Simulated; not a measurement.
# Sr2F2Ag2, r2SCAN with spin-orbit coupling: a self-consistent calculation at fixed positions

Program: an electronic-structure code (development build), plane waves with its own PAW datasets. The cell is a known structure type with other elements put in, at an estimated volume. It was generated, and needn't be a real material.

## Input

Lengths are in Å, energies in eV and positions fractional. Keys for the starting density, mixing and convergence are left out.

```yaml
crystal:
  lattice:
    - [3.943941, 0.0, 0.0]
    - [0.0, 3.943941, 0.0]
    - [0.0, 0.0, 6.651044]
  atoms:
    - { symbol: Sr, position: [0.25, 0.25, 0.2015] }
    - { symbol: Sr, position: [0.75, 0.75, 0.7985] }
    - { symbol: F, position: [0.75, 0.25, 0.0] }
    - { symbol: F, position: [0.25, 0.75, 0.0] }
    - { symbol: Ag, position: [0.25, 0.25, 0.6429] }
    - { symbol: Ag, position: [0.75, 0.75, 0.3571] }
kpoints:
  mp_grid: { grid: [5, 5, 3], shift: [0.5, 0.5, 0.0] }
magnetization:
  noncollinear: true
  spin_orbit: true
scf:
  occupations: { method: fermi_dirac, width: 0.0133 }
hamiltonian:
  pseudopotentials: { kind: paw_fr }
  xc: r2scan
basis:
  ecutwfc: 500
```

## Result

- Free energy: -23918.2700 eV per cell, -3986.3783 eV per atom (its zero depends on the PAW datasets)
- Energy extrapolated to zero smearing: -23918.2700 eV per cell
- Valence electrons: 72
- k-points at the start of the run: 12
- Spin: spinor wavefunctions, with every site's spin moment under 0.01 μB

Electrons near each atom are the smooth valence density's integral over a sphere (radii in Å: Sr 1.40, F 0.96, Ag 1.40). The spheres may overlap, only waves up to 11 Å⁻¹ are summed, and the values aren't ionic charges.

| Atom | Electrons |
|---|---|
| Sr 1 | 8.23 |
| Sr 2 | 8.23 |
| F 3 | 6.79 |
| F 4 | 6.79 |
| Ag 5 | 18.20 |
| Ag 6 | 18.20 |

Long-wave Fourier components of the smooth valence density, as its integral over the cell times exp(-iG·r), in electrons:

| h k l | d, Å | Re | Im |
|---|---|---|---|
| 0 0 1 | 6.651 | -3.38 | 0.00 |
| 0 1 1 | 3.392 | 11.3 | 0.00 |
| 0 1 -1 | 3.392 | -11.3 | 0.00 |
| 1 0 1 | 3.392 | 11.3 | 0.00 |
| 1 0 -1 | 3.392 | -11.3 | 0.00 |
| 0 0 2 | 3.325 | -2.99 | 0.00 |
| 1 1 0 | 2.789 | -21.8 | 0.00 |
| 1 -1 0 | 2.789 | 21.8 | 0.00 |
| 1 1 1 | 2.572 | 21.7 | 0.00 |
| 1 1 -1 | 2.572 | 21.7 | 0.00 |
| 1 -1 1 | 2.572 | -21.7 | 0.00 |
| 1 -1 -1 | 2.572 | -21.7 | 0.00 |
| 0 1 2 | 2.542 | -25.8 | 0.00 |
| 0 1 -2 | 2.542 | 25.8 | 0.00 |

This state isn't known to be the ground state.
